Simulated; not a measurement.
# Pb2Ti2O6, r2SCAN: a self-consistent calculation at fixed positions

Program: an electronic-structure code (development build), plane waves with its own PAW datasets. The cell matches entry 2107531 of the Crystallography Open Database, at 0.987 times its volume per atom.

## Input

Lengths are in Å, energies in eV and positions fractional. Keys for the starting density, mixing and convergence are left out.

```yaml
crystal:
  lattice:
    - [3.94679465, 0.0, 0.0]
    - [0.0, 7.8935893, 0.0]
    - [0.0, 0.0, 3.94679465]
  atoms:
    - { symbol: Pb, position: [0.0, 0.0, 0.0] }
    - { symbol: Pb, position: [0.0, 0.5, 0.0] }
    - { symbol: Ti, position: [0.5, 0.25, 0.5], spin: 1.0 }
    - { symbol: Ti, position: [0.5, 0.75, 0.5], spin: 1.0 }
    - { symbol: O, position: [0.0, 0.25, 0.5] }
    - { symbol: O, position: [0.0, 0.75, 0.5] }
    - { symbol: O, position: [0.5, 0.0, 0.5] }
    - { symbol: O, position: [0.5, 0.5, 0.5] }
    - { symbol: O, position: [0.5, 0.25, 0.0] }
    - { symbol: O, position: [0.5, 0.75, 0.0] }
kpoints:
  mp_grid: { grid: [5, 3, 5], shift: [0.0, 0.0, 0.0] }
magnetization:
  spin_polarized: true
scf:
  occupations: { method: methfessel_paxton, width: 0.0345 }
hamiltonian:
  pseudopotentials: { kind: paw }
  xc: r2scan
total_charge: -2
basis:
  ecutwfc: 500
```

## Result

- Free energy: -32244.5814 eV per cell, -3224.4581 eV per atom (its zero depends on the PAW datasets)
- Energy extrapolated to zero smearing: -32244.5809 eV per cell
- Valence electrons: 90
- k-points at the start of the run: 12
- Spin: collinear
- Total spin moment of the cell: about 1.8 μB

Electrons near each atom are the smooth valence density's integral over a sphere (radii in Å: Pb 1.40, Ti 1.40, O 0.95). The spheres may overlap, only waves up to 11 Å⁻¹ are summed, and the values aren't ionic charges. The spin moments are the program's own, from other spheres that don't overlap.

| Atom | Electrons | Spin moment, μB |
|---|---|---|
| Pb 1 | 11.93 | 0.04 |
| Pb 2 | 11.93 | 0.04 |
| Ti 3 | 12.14 | 0.56 |
| Ti 4 | 12.14 | 0.56 |
| O 5 | 5.80 | -0.01 |
| O 6 | 5.80 | -0.01 |
| O 7 | 5.80 | -0.01 |
| O 8 | 5.80 | -0.01 |
| O 9 | 5.80 | -0.01 |
| O 10 | 5.80 | -0.01 |

Long-wave Fourier components of the smooth valence density, as its integral over the cell times exp(-iG·r), in electrons:

| h k l | d, Å | Re | Im |
|---|---|---|---|
| 0 0 1 | 3.947 | -9.04 | 0.00 |
| 0 2 0 | 3.947 | -9.04 | 0.00 |
| 1 0 0 | 3.947 | -9.04 | 0.00 |
| 0 2 1 | 2.791 | 18.9 | 0.00 |
| 0 2 -1 | 2.791 | 18.9 | 0.00 |
| 1 0 1 | 2.791 | 18.9 | 0.00 |
| 1 0 -1 | 2.791 | 18.9 | 0.00 |
| 1 2 0 | 2.791 | 18.9 | 0.00 |
| 1 -2 0 | 2.791 | 18.9 | 0.00 |
| 1 2 1 | 2.279 | 21.0 | 0.00 |
| 1 2 -1 | 2.279 | 21.0 | 0.00 |
| 1 -2 1 | 2.279 | 21.0 | 0.00 |
| 1 -2 -1 | 2.279 | 21.0 | 0.00 |
| 0 0 2 | 1.973 | 36.0 | 0.00 |

This state isn't known to be the ground state.
